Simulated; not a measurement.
# Nb, r2SCAN: a self-consistent calculation at fixed positions

Program: an electronic-structure code (development build), plane waves with its own PAW datasets. The system is an isolated atom, molecule or cluster in a periodic box.

## Input

Lengths are in Å, energies in eV and positions fractional. Keys for the starting density, mixing and convergence are left out.

```yaml
crystal:
  lattice:
    - [10.391837, 0.0, 0.0]
    - [0.0, 11.75728, 0.0]
    - [0.0, 0.0, 9.064323]
  atoms:
    - { symbol: Nb, position: [0.841293, 0.839898, 0.635407] }
kpoints:
  mp_grid: { grid: [1, 1, 1], shift: [0.0, 0.0, 0.0] }
magnetization:
  spin_polarized: false
scf:
  occupations: { method: fermi_dirac }
  lower_state_search: "off"
hamiltonian:
  pseudopotentials: { kind: paw }
  xc: r2scan
basis:
  ecutwfc: 500
```

## Result

- Free energy: -4554.2120 eV per cell, -4554.2120 eV per atom (its zero depends on the PAW datasets)
- Energy extrapolated to zero smearing: -4554.0678 eV per cell
- Valence electrons: 13
- k-points at the start of the run: 1
- Spin: not polarised

Electrons near each atom are the smooth valence density's integral over a sphere (radii in Å: Nb 1.40). The spheres may overlap, only waves up to 11 Å⁻¹ are summed, and the values aren't ionic charges.

| Atom | Electrons |
|---|---|
| Nb 1 | 10.81 |

Long-wave Fourier components of the smooth valence density, as its integral over the cell times exp(-iG·r), in electrons:

| h k l | d, Å | Re | Im |
|---|---|---|---|
| 0 1 0 | 11.757 | 6.57 | 10.4 |
| 1 0 0 | 10.392 | 6.55 | 10.1 |
| 0 0 1 | 9.064 | -7.79 | 8.87 |
| 1 1 0 | 7.786 | -4.79 | 10.4 |
| 1 -1 0 | 7.786 | 11.4 | -0.10 |
| 0 1 1 | 7.179 | -11.1 | -1.73 |
| 0 1 -1 | 7.179 | 3.16 | -10.7 |
| 1 0 1 | 6.831 | -10.9 | -1.61 |
| 1 0 -1 | 6.831 | 3.02 | -10.6 |
| 1 1 1 | 5.906 | -4.26 | -9.59 |
| 1 1 -1 | 5.906 | 10.1 | -2.98 |
| 1 -1 1 | 5.906 | -6.85 | 7.95 |
| 1 -1 -1 | 5.906 | -6.99 | -7.83 |
| 0 2 0 | 5.879 | -4.50 | 9.52 |

This state isn't known to be the ground state.
